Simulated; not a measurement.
# Cu2S2Fe2O2, LDA: a self-consistent calculation at fixed positions

Program: an electronic-structure code (development build), plane waves with its own PAW datasets. The cell matches entry 7129253 of the Crystallography Open Database, at 1.015 times its volume per atom.

## Input

Lengths are in Å, energies in eV and positions fractional. Keys for the starting density, mixing and convergence are left out.

```yaml
crystal:
  lattice:
    - [3.84069882, 0.0, 0.0]
    - [0.0, 3.84069882, 0.0]
    - [0.0, 0.0, 8.68752226]
  atoms:
    - { symbol: Cu, position: [0.75, 0.25, 0.5], spin: 1, spin_axis: [-0.70002, 0.21548, 0.68083] }
    - { symbol: Cu, position: [0.25, 0.75, 0.5], spin: 1, spin_axis: [0.47471, -0.79124, -0.38548] }
    - { symbol: S, position: [0.25, 0.25, 0.3442] }
    - { symbol: S, position: [0.75, 0.75, 0.6558] }
    - { symbol: Fe, position: [0.25, 0.75, 0.0], spin: 4, spin_axis: [0.89904, -0.04514, -0.43554] }
    - { symbol: Fe, position: [0.75, 0.25, 0.0], spin: 4, spin_axis: [0.72896, 0.67389, -0.12043] }
    - { symbol: O, position: [0.25, 0.25, 0.9256] }
    - { symbol: O, position: [0.75, 0.75, 0.0744] }
kpoints:
  mp_grid: { grid: [5, 5, 2], shift: [0.5, 0.5, 0.5] }
magnetization:
  noncollinear: true
  spin_orbit: false
scf:
  occupations: { method: fermi_dirac }
hamiltonian:
  pseudopotentials: { kind: paw }
  xc: lda
basis:
  ecutwfc: 420
```

## Result

- Free energy: -24798.1811 eV per cell, -3099.7726 eV per atom (its zero depends on the PAW datasets)
- Energy extrapolated to zero smearing: -24798.0695 eV per cell
- Valence electrons: 94
- k-points at the start of the run: 9
- Spin: spinor wavefunctions
- Total spin moment of the cell: about (7.5, 2.9, -2.5) μB

Electrons near each atom are the smooth valence density's integral over a sphere (radii in Å: Cu 1.40, S 1.32, Fe 1.40, O 0.95). The spheres may overlap, only waves up to 11 Å⁻¹ are summed, and the values aren't ionic charges. The spin moments are the program's own, under a smooth weight round each atom that overlaps its neighbours', so an atom can show some of a neighbour's spin and they needn't add up to the total.

| Atom | Electrons | Spin moment (x, y, z), μB |
|---|---|---|
| Cu 1 | 18.73 | 0.04, 0.01, -0.01 |
| Cu 2 | 18.73 | 0.04, 0.01, -0.01 |
| S 3 | 5.26 | 0.05, 0.02, -0.02 |
| S 4 | 5.26 | 0.05, 0.02, -0.02 |
| Fe 5 | 15.59 | 3.09, 1.19, -1.06 |
| Fe 6 | 15.59 | 3.08, 1.19, -1.05 |
| O 7 | 5.63 | 0.73, 0.28, -0.25 |
| O 8 | 5.63 | 0.73, 0.28, -0.25 |

Long-wave Fourier components of the smooth valence density, as its integral over the cell times exp(-iG·r), in electrons:

| h k l | d, Å | Re | Im |
|---|---|---|---|
| 0 0 1 | 8.688 | -1.95 | 0.00 |
| 0 0 2 | 4.344 | 62.5 | 0.00 |
| 0 1 1 | 3.513 | -0.97 | 0.00 |
| 0 1 -1 | 3.513 | 0.97 | 0.00 |
| 1 0 1 | 3.513 | -0.97 | 0.00 |
| 1 0 -1 | 3.513 | 0.97 | 0.00 |
| 0 0 3 | 2.896 | -0.19 | 0.00 |
| 0 1 2 | 2.877 | 11.4 | 0.00 |
| 0 1 -2 | 2.877 | -11.4 | 0.00 |
| 1 0 2 | 2.877 | 11.4 | 0.00 |
| 1 0 -2 | 2.877 | -11.4 | 0.00 |
| 1 1 0 | 2.716 | 36.3 | 0.00 |
| 1 -1 0 | 2.716 | -36.3 | 0.00 |
| 1 1 1 | 2.592 | -11.3 | 0.00 |

This state isn't known to be the ground state.
